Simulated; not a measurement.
# SnTlPd, a composed functional: a self-consistent calculation at fixed positions

Program: an electronic-structure code (development build), plane waves with its own PAW datasets. The cell is a known structure type with other elements put in, then strained and with its atoms displaced. It was generated, and needn't be a real material.

## Input

Lengths are in Å, energies in eV and positions fractional. Keys for the starting density, mixing and convergence are left out.

```yaml
crystal:
  lattice:
    - [-0.046255, 3.333184, 3.293479]
    - [3.319506, 0.011854, 3.23537]
    - [3.326263, 3.281833, 0.005096]
  atoms:
    - { symbol: Sn, position: [0.510012, 0.473461, 0.521774] }
    - { symbol: Tl, position: [0.918677, 0.082081, 0.983455] }
    - { symbol: Pd, position: [0.279625, 0.205635, 0.246704] }
kpoints:
  mp_grid: { grid: [5, 5, 5], shift: [0.5, 0.0, 0.0] }
magnetization:
  spin_polarized: false
scf:
  occupations: { method: fermi_dirac, width: 0.0185 }
  lower_state_search: "off"
hamiltonian:
  pseudopotentials: { kind: paw }
  xc: { exchange: r2scan, correlation: pbe }
basis:
  ecutwfc: 500
```

## Result

- Free energy: -24480.4507 eV per cell, -8160.1502 eV per atom (its zero depends on the PAW datasets)
- Energy extrapolated to zero smearing: -24480.4499 eV per cell
- Valence electrons: 45
- k-points at the start of the run: 63
- Spin: not polarised

Electrons near each atom are the smooth valence density's integral over a sphere (radii in Å: Sn 1.40, Tl 1.40, Pd 1.40). The spheres may overlap, only waves up to 11 Å⁻¹ are summed, and the values aren't ionic charges.

| Atom | Electrons |
|---|---|
| Sn 1 | 12.18 |
| Tl 2 | 11.39 |
| Pd 3 | 17.41 |

Long-wave Fourier components of the smooth valence density, as its integral over the cell times exp(-iG·r), in electrons:

| h k l | d, Å | Re | Im |
|---|---|---|---|
| 1 0 0 | 3.874 | -4.79 | -8.71 |
| 1 1 1 | 3.803 | -2.71 | 14.7 |
| 0 0 1 | 3.794 | -0.79 | -11.4 |
| 0 1 0 | 3.783 | 1.67 | -18.9 |
| 0 1 1 | 3.345 | 3.82 | -6.55 |
| 1 0 1 | 3.301 | 2.44 | 4.71 |
| 1 1 0 | 3.261 | 3.78 | -0.29 |
| 1 -1 0 | 2.364 | 17.1 | -1.25 |
| 1 0 -1 | 2.354 | 20.0 | 0.54 |
| 2 1 1 | 2.342 | 19.5 | 1.57 |
| 1 1 2 | 2.336 | 20.1 | 1.17 |
| 1 2 1 | 2.317 | 19.1 | 2.26 |
| 0 1 -1 | 2.298 | 18.5 | 1.27 |
| 1 -1 -1 | 2.029 | 0.63 | 10.3 |

This state isn't known to be the ground state.
